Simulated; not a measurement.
# Cs2Pd4F10, PBE: a self-consistent calculation at fixed positions

Program: an electronic-structure code (development build), plane waves with its own PAW datasets. The cell matches entry 1000425 of the Crystallography Open Database, at 1.022 times its volume per atom.

## Input

Lengths are in Å, energies in eV and positions fractional. Keys for the starting density, mixing and convergence are left out.

```yaml
crystal:
  lattice:
    - [-3.259719, 3.954669, 5.397445]
    - [6.519437, 0.0, 0.0]
    - [3.259719, 3.954669, -5.397445]
  atoms:
    - { symbol: Cs, position: [0.638, 0.388, 0.862] }
    - { symbol: Cs, position: [0.362, 0.612, 0.138] }
    - { symbol: Pd, position: [0.0, 0.0, 0.0] }
    - { symbol: Pd, position: [0.5, 0.0, 0.5] }
    - { symbol: Pd, position: [0.0, 0.0, 0.5] }
    - { symbol: Pd, position: [0.0, 0.5, 0.5] }
    - { symbol: F, position: [0.333, 0.083, 0.167] }
    - { symbol: F, position: [0.667, 0.917, 0.833] }
    - { symbol: F, position: [0.046, 0.369, 0.808] }
    - { symbol: F, position: [0.692, 0.869, 0.454] }
    - { symbol: F, position: [0.954, 0.131, 0.192] }
    - { symbol: F, position: [0.308, 0.631, 0.546] }
    - { symbol: F, position: [0.954, 0.631, 0.192] }
    - { symbol: F, position: [0.308, 0.131, 0.546] }
    - { symbol: F, position: [0.046, 0.869, 0.808] }
    - { symbol: F, position: [0.692, 0.369, 0.454] }
kpoints:
  mp_grid: { grid: [3, 3, 3], shift: [0.0, 0.0, 0.0] }
magnetization:
  spin_polarized: false
scf:
  occupations: { method: fermi_dirac }
  lower_state_search: "off"
hamiltonian:
  pseudopotentials: { kind: paw }
  xc: pbe
basis:
  ecutwfc: 420
```

## Result

- Free energy: -47314.3805 eV per cell, -2957.1488 eV per atom (its zero depends on the PAW datasets)
- Energy extrapolated to zero smearing: -47314.1973 eV per cell
- Valence electrons: 160
- k-points at the start of the run: 8
- Spin: not polarised

Electrons near each atom are the smooth valence density's integral over a sphere (radii in Å: Cs 1.40, Pd 1.40, F 0.96). The spheres may overlap, only waves up to 11 Å⁻¹ are summed, and the values aren't ionic charges.

| Atom | Electrons |
|---|---|
| Cs 1 | 6.70 |
| Cs 2 | 6.70 |
| Pd 3 | 17.04 |
| Pd 4 | 17.04 |
| Pd 5 | 17.43 |
| Pd 6 | 17.43 |
| F 7 | 6.65 |
| F 8 | 6.65 |
| F 9 | 6.68 |
| F 10 | 6.68 |
| F 11 | 6.68 |
| F 12 | 6.68 |
| F 13 | 6.68 |
| F 14 | 6.68 |
| F 15 | 6.68 |
| F 16 | 6.68 |

Long-wave Fourier components of the smooth valence density, as its integral over the cell times exp(-iG·r), in electrons:

| h k l | d, Å | Re | Im |
|---|---|---|---|
| 0 0 1 | 6.380 | -32.7 | 0.00 |
| 1 0 0 | 6.380 | 32.7 | 0.00 |
| 0 1 0 | 5.581 | 32.8 | 0.00 |
| 1 -1 -1 | 5.581 | 32.8 | 0.00 |
| 1 0 -1 | 5.397 | 12.5 | 0.00 |
| 1 0 1 | 3.955 | 8.05 | 0.00 |
| 0 1 -1 | 3.680 | 2.06 | 0.00 |
| 1 1 0 | 3.680 | -2.06 | 0.00 |
| 1 -1 -2 | 3.680 | 2.06 | 0.00 |
| 2 -1 -1 | 3.680 | -2.06 | 0.00 |
| 1 0 -2 | 3.275 | 26.4 | 0.00 |
| 2 0 -1 | 3.275 | -26.4 | 0.00 |
| 1 -2 -1 | 3.260 | -26.7 | 0.00 |
| 0 1 2 | 3.227 | 19.6 | 0.00 |

This state isn't known to be the ground state.
